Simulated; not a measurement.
# Al2Li4Pd2NaH, a composed functional: a self-consistent calculation at fixed positions

Program: an electronic-structure code (development build), plane waves with its own PAW datasets. The cell is a stack of two films. It was generated, and needn't be a real material.

## Input

Lengths are in Å, energies in eV and positions fractional. Keys for the starting density, mixing and convergence are left out.

```yaml
crystal:
  lattice:
    - [3.776207, 0.043761, -0.000997]
    - [-1.003275, 3.47249, -0.007042]
    - [-0.002682, -0.021252, 10.114628]
  atoms:
    - { symbol: Al, position: [0.722185, 0.07211, 0.130979] }
    - { symbol: Al, position: [0.374448, 0.369726, 0.519544] }
    - { symbol: Li, position: [0.050546, 0.739669, 0.336168] }
    - { symbol: Li, position: [0.718445, 0.081327, 0.714868] }
    - { symbol: Li, position: [0.347624, 0.36387, 0.236254] }
    - { symbol: Li, position: [0.049888, 0.725471, 0.638562] }
    - { symbol: Pd, position: [0.073151, 0.772408, 0.05867] }
    - { symbol: Pd, position: [0.706312, 0.060523, 0.421544] }
    - { symbol: Na, position: [0.691185, 0.454927, 0.884295] }
    - { symbol: H, position: [0.175628, 0.991638, 0.874886] }
kpoints:
  mp_grid: { grid: [5, 5, 2], shift: [0.0, 0.5, 0.5] }
magnetization:
  spin_polarized: false
scf:
  occupations: { method: fermi_dirac, width: 0.0272 }
  lower_state_search: "off"
hamiltonian:
  pseudopotentials: { kind: paw }
  xc:
    exchange: { pbe: { weight: 1.0, kappa: 1.287, mu: 0.2609 } }
    correlation: pbe
basis:
  ecutwfc: 420
```

## Result

- Free energy: -17449.4849 eV per cell, -1744.9485 eV per atom (its zero depends on the PAW datasets)
- Energy extrapolated to zero smearing: -17449.4823 eV per cell
- Valence electrons: 64
- k-points at the start of the run: 25
- Spin: not polarised

Electrons near each atom are the smooth valence density's integral over a sphere (radii in Å: Al 1.40, Li 1.40, Pd 1.40, Na 1.40, H 0.66). The spheres may overlap, only waves up to 11 Å⁻¹ are summed, and the values aren't ionic charges.

| Atom | Electrons |
|---|---|
| Al 1 | 2.80 |
| Al 2 | 2.53 |
| Li 3 | 3.42 |
| Li 4 | 2.76 |
| Li 5 | 3.14 |
| Li 6 | 2.94 |
| Pd 7 | 17.61 |
| Pd 8 | 17.57 |
| Na 9 | 8.57 |
| H 10 | 0.60 |

Long-wave Fourier components of the smooth valence density, as its integral over the cell times exp(-iG·r), in electrons:

| h k l | d, Å | Re | Im |
|---|---|---|---|
| 0 0 1 | 10.115 | 3.55 | -9.95 |
| 0 0 2 | 5.057 | 16.2 | 7.23 |
| 1 0 0 | 3.640 | 7.57 | 12.1 |
| 0 1 0 | 3.484 | 8.03 | 6.58 |
| 1 0 -1 | 3.427 | 13.4 | -7.15 |
| 1 0 1 | 3.423 | 7.53 | -13.9 |
| 0 0 3 | 3.372 | 3.12 | -16.7 |
| 0 1 -1 | 3.298 | -15.3 | 20.2 |
| 0 1 1 | 3.290 | -9.26 | 4.64 |
| 1 0 -2 | 2.957 | 22.9 | 14.4 |
| 1 0 2 | 2.952 | -11.6 | -8.18 |
| 1 -1 0 | 2.938 | -10.3 | -10.5 |
| 0 1 -2 | 2.875 | -6.20 | 4.91 |
| 0 1 2 | 2.863 | 17.8 | 7.88 |

This state isn't known to be the ground state.
